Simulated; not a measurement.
# Se4In2Hg, a composed functional: a self-consistent calculation at fixed positions

Program: an electronic-structure code (development build), plane waves with its own PAW datasets. The cell is a crystal's, with a point defect. It was generated, and needn't be a real material. It carries a charge of -1 e.

## Input

Lengths are in Å, energies in eV and positions fractional. Keys for the starting density, mixing and convergence are left out.

```yaml
crystal:
  lattice:
    - [-0.028101, 5.90959, 0.040845]
    - [5.961077, -0.028101, 0.021166]
    - [2.944823, 2.898936, -6.064177]
  atoms:
    - { symbol: Se, position: [0.358938, 0.391724, 0.74284] }
    - { symbol: In, position: [0.585831, 0.113941, 0.276905] }
    - { symbol: Se, position: [0.920202, 0.867533, 0.725749] }
    - { symbol: Se, position: [0.135569, 0.642363, 0.262477] }
    - { symbol: Hg, position: [0.016908, 0.996004, 0.983293] }
    - { symbol: In, position: [0.730808, 0.252267, 0.511204] }
    - { symbol: Se, position: [0.499798, 0.495544, 0.997202] }
kpoints:
  mp_grid: { grid: [4, 4, 3], shift: [0.0, 0.5, 0.5] }
magnetization:
  spin_polarized: false
scf:
  occupations: { method: gaussian, width: 0.0979 }
  lower_state_search: "off"
hamiltonian:
  pseudopotentials: { kind: paw }
  xc: { exchange: { pbe: 0.76, slater: 0.24 }, correlation: lda }
total_charge: -1
basis:
  ecutwfc: 420
```

## Result

- Free energy: -46930.9988 eV per cell, -6704.4284 eV per atom (its zero depends on the PAW datasets)
- Energy extrapolated to zero smearing: -46930.9887 eV per cell
- Valence electrons: 111
- k-points at the start of the run: 24
- Spin: not polarised

Electrons near each atom are the smooth valence density's integral over a sphere (radii in Å: Se 1.40, In 1.40, Hg 1.40). The spheres may overlap, only waves up to 11 Å⁻¹ are summed, and the values aren't ionic charges.

| Atom | Electrons |
|---|---|
| Se 1 | 15.07 |
| In 2 | 11.57 |
| Se 3 | 15.01 |
| Se 4 | 14.98 |
| Hg 5 | 18.76 |
| In 6 | 11.60 |
| Se 7 | 14.96 |

Long-wave Fourier components of the smooth valence density, as the integral over the cell of the density times exp(-iG·r), in electrons:

| h k l | d, Å | Re | Im |
|---|---|---|---|
| 0 0 1 | 6.095 | 14.9 | 6.14 |
| 0 1 0 | 5.370 | 0.80 | -5.04 |
| 1 0 0 | 5.346 | 5.28 | -0.46 |
| 0 1 1 | 5.340 | 4.79 | 10.5 |
| 1 0 1 | 5.288 | 1.99 | -8.30 |
| 1 -1 0 | 4.217 | 21.4 | -7.42 |
| 1 1 1 | 4.177 | 14.9 | -0.69 |
| 1 -1 -1 | 3.475 | 34.4 | -44.1 |
| 1 1 0 | 3.469 | 36.4 | 43.5 |
| 1 -1 1 | 3.460 | 33.7 | 43.6 |
| 1 1 2 | 3.422 | 31.6 | -40.7 |
| 1 0 -1 | 3.370 | 3.68 | -13.3 |
| 0 1 -1 | 3.369 | -2.21 | 6.42 |
| 0 1 2 | 3.346 | 5.59 | -11.1 |

This state isn't known to be the ground state.
